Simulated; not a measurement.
# Sr2Ag2PAs, r2SCAN: a self-consistent calculation at fixed positions

Program: an electronic-structure code (development build), plane waves with its own PAW datasets. The cell is a crystal's, with a point defect. It was generated, and needn't be a real material.

## Input

Lengths are in Å, energies in eV and positions fractional. Keys for the starting density, mixing and convergence are left out.

```yaml
crystal:
  lattice:
    - [4.129506, -0.104369, -0.073313]
    - [-2.15514, 3.977476, 0.115205]
    - [-0.13421, 0.16604, 8.357801]
  atoms:
    - { symbol: Sr, position: [0.994289, 0.008671, 0.007994] }
    - { symbol: Sr, position: [0.016102, 0.984867, 0.516477] }
    - { symbol: Ag, position: [0.352624, 0.713599, 0.729275] }
    - { symbol: Ag, position: [0.711544, 0.398695, 0.241141] }
    - { symbol: P, position: [0.313816, 0.634981, 0.254474] }
    - { symbol: As, position: [0.640289, 0.319132, 0.746304] }
kpoints:
  mp_grid: { grid: [5, 5, 2], shift: [0.5, 0.5, 0.5] }
magnetization:
  spin_polarized: false
scf:
  occupations: { method: fermi_dirac }
  lower_state_search: "off"
hamiltonian:
  pseudopotentials: { kind: paw }
  xc: r2scan
basis:
  ecutwfc: 500
```

## Result

- Free energy: -27945.8971 eV per cell, -4657.6495 eV per atom (its zero depends on the PAW datasets)
- Energy extrapolated to zero smearing: -27945.8954 eV per cell
- Valence electrons: 78
- k-points at the start of the run: 25
- Spin: not polarised

Electrons near each atom are the smooth valence density's integral over a sphere (radii in Å: Sr 1.40, Ag 1.40, P 1.39, As 1.40). The spheres may overlap, only waves up to 11 Å⁻¹ are summed, and the values aren't ionic charges.

| Atom | Electrons |
|---|---|
| Sr 1 | 8.05 |
| Sr 2 | 8.11 |
| Ag 3 | 18.37 |
| Ag 4 | 18.46 |
| P 5 | 4.87 |
| As 6 | 14.39 |

Long-wave Fourier components of the smooth valence density, as its integral over the cell times exp(-iG·r), in electrons:

| h k l | d, Å | Re | Im |
|---|---|---|---|
| 0 0 1 | 8.349 | -1.76 | 10.0 |
| 0 0 2 | 4.175 | -32.5 | -7.98 |
| 0 1 0 | 3.920 | -10.1 | -2.68 |
| 1 -1 0 | 3.723 | -9.55 | -10.8 |
| 0 1 1 | 3.602 | -9.95 | 2.51 |
| 1 0 0 | 3.581 | -8.92 | 8.41 |
| 0 1 -1 | 3.497 | 9.79 | -8.17 |
| 1 -1 -1 | 3.462 | 12.0 | 6.57 |
| 1 -1 1 | 3.342 | -9.76 | -7.28 |
| 1 0 -1 | 3.304 | -12.3 | 13.2 |
| 1 0 1 | 3.279 | 14.5 | -7.80 |
| 0 1 2 | 2.914 | 28.5 | 4.13 |
| 1 -1 -2 | 2.847 | 25.0 | 7.65 |
| 0 1 -2 | 2.804 | 23.7 | 2.92 |

This state isn't known to be the ground state.
